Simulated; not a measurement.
# Be3Se3, r2SCAN: a self-consistent calculation at fixed positions

Program: an electronic-structure code (development build), plane waves with its own PAW datasets. The cell is a slab in vacuum. It was generated, and needn't be a real material.

## Input

Lengths are in Å, energies in eV and positions fractional. Keys for the starting density, mixing and convergence are left out.

```yaml
crystal:
  lattice:
    - [3.544647, 0.0, 0.0]
    - [1.776083, 3.109846, 0.0]
    - [0.0, 0.0, 23.92761387]
  atoms:
    - { symbol: Be, position: [0.241576, 0.094816, 0.3552381] }
    - { symbol: Be, position: [0.467368, 0.45418, 0.47836536] }
    - { symbol: Be, position: [0.732527, 0.844472, 0.60339604] }
    - { symbol: Se, position: [0.465326, 0.427911, 0.38879003] }
    - { symbol: Se, position: [0.704874, 0.894217, 0.52262816] }
    - { symbol: Se, position: [0.109557, 0.123268, 0.6447619] }
kpoints:
  mp_grid: { grid: [6, 6, 1], shift: [0.0, 0.5, 0.0] }
magnetization:
  spin_polarized: false
scf:
  occupations: { method: fermi_dirac, width: 0.024 }
  lower_state_search: "off"
hamiltonian:
  pseudopotentials: { kind: paw }
  xc: r2scan
efield:
  axis: 3
  dipole_correction: true
  amplitude: -0.228
basis:
  ecutwfc: 500
```

## Result

- Free energy: -16715.7738 eV per cell, -2785.9623 eV per atom (its zero depends on the PAW datasets)
- Energy extrapolated to zero smearing: -16715.7710 eV per cell
- Valence electrons: 54
- k-points at the start of the run: 18
- Spin: not polarised

Electrons near each atom are the smooth valence density's integral over a sphere (radii in Å: Be 1.31, Se 1.40). The spheres may overlap, only waves up to 11 Å⁻¹ are summed, and the values aren't ionic charges.

| Atom | Electrons |
|---|---|
| Be 1 | 2.06 |
| Be 2 | 2.12 |
| Be 3 | 2.43 |
| Se 4 | 15.40 |
| Se 5 | 15.38 |
| Se 6 | 15.06 |

Long-wave Fourier components of the smooth valence density, as its integral over the cell times exp(-iG·r), in electrons:

| h k l | d, Å | Re | Im |
|---|---|---|---|
| 0 0 1 | 23.928 | -42.3 | 4.02 |
| 0 0 2 | 11.964 | 15.6 | -3.71 |
| 0 0 3 | 7.976 | 8.16 | -0.51 |
| 0 0 4 | 5.982 | -15.2 | 3.35 |
| 0 0 5 | 4.785 | 5.14 | 0.43 |
| 0 0 6 | 3.988 | 11.1 | -10.7 |
| 0 0 7 | 3.418 | -21.3 | 21.2 |
| 0 1 0 | 3.110 | 6.99 | -5.79 |
| 0 1 1 | 3.084 | -4.43 | 15.6 |
| 0 1 -1 | 3.084 | -7.45 | -12.3 |
| 1 1 0 | 3.081 | 0.59 | 2.55 |
| 1 0 0 | 3.078 | -5.98 | 1.18 |
| 1 1 1 | 3.056 | 13.4 | -11.2 |
| 1 1 -1 | 3.056 | -10.2 | 0.93 |

This state isn't known to be the ground state.
